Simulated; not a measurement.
# LiClO4Bi2, r2SCAN: a self-consistent calculation at fixed positions

Program: an electronic-structure code (development build), plane waves with its own PAW datasets. The cell is a known structure type with other elements put in, at an estimated volume, with no exact symmetry. It was generated, and needn't be a real material.

## Input

Lengths are in Å, energies in eV and positions fractional. Keys for the starting density, mixing and convergence are left out.

```yaml
crystal:
  lattice:
    - [3.76628693, -0.01751309, -0.02302982]
    - [-0.01751309, 3.87814649, 0.06189463]
    - [-0.05315798, 0.14286606, 8.65756452]
  atoms:
    - { symbol: Li, position: [0.983388, 0.986112, 0.984991] }
    - { symbol: Cl, position: [0.000604, 0.04161, 0.487792] }
    - { symbol: O, position: [0.489909, 0.057963, 0.849016] }
    - { symbol: O, position: [0.949838, 0.560429, 0.844474] }
    - { symbol: O, position: [0.49515, 0.069945, 0.146151] }
    - { symbol: O, position: [0.965885, 0.425551, 0.150632] }
    - { symbol: Bi, position: [0.560454, 0.467541, 0.716913] }
    - { symbol: Bi, position: [0.550638, 0.477114, 0.300217] }
kpoints:
  mp_grid: { grid: [5, 5, 2], shift: [0.0, 0.0, 0.5] }
magnetization:
  spin_polarized: false
scf:
  occupations: { method: cold, width: 0.0858 }
  lower_state_search: "off"
hamiltonian:
  pseudopotentials: { kind: paw }
  xc: r2scan
basis:
  ecutwfc: 500
```

## Result

- Free energy: -28380.3409 eV per cell, -3547.5426 eV per atom (its zero depends on the PAW datasets)
- Energy extrapolated to zero smearing: -28380.3436 eV per cell
- Valence electrons: 64
- k-points at the start of the run: 25
- Spin: not polarised

Electrons near each atom are the smooth valence density's integral over a sphere (radii in Å: Li 1.40, Cl 1.28, O 0.95, Bi 1.40). The spheres may overlap, only waves up to 11 Å⁻¹ are summed, and the values aren't ionic charges.

| Atom | Electrons |
|---|---|
| Li 1 | 2.79 |
| Cl 2 | 6.24 |
| O 3 | 5.63 |
| O 4 | 5.70 |
| O 5 | 5.48 |
| O 6 | 5.52 |
| Bi 7 | 13.23 |
| Bi 8 | 12.78 |

Long-wave Fourier components of the smooth valence density, as its integral over the cell times exp(-iG·r), in electrons:

| h k l | d, Å | Re | Im |
|---|---|---|---|
| 0 0 1 | 8.654 | 2.97 | 0.41 |
| 0 0 2 | 4.327 | -17.5 | 3.02 |
| 0 1 0 | 3.877 | -12.5 | -8.70 |
| 1 0 0 | 3.766 | -11.7 | 8.81 |
| 0 1 1 | 3.581 | -0.23 | -0.83 |
| 0 1 -1 | 3.496 | 5.92 | -0.21 |
| 1 0 -1 | 3.469 | 2.74 | 0.19 |
| 1 0 1 | 3.438 | 1.02 | -0.42 |
| 0 1 2 | 2.935 | 14.8 | 2.01 |
| 0 0 3 | 2.885 | -7.43 | -2.64 |
| 1 0 -2 | 2.858 | 17.1 | -4.24 |
| 0 1 -2 | 2.842 | 21.1 | 2.97 |
| 1 0 2 | 2.824 | 15.8 | -5.31 |
| 1 -1 0 | 2.713 | 2.26 | -11.3 |

This state isn't known to be the ground state.
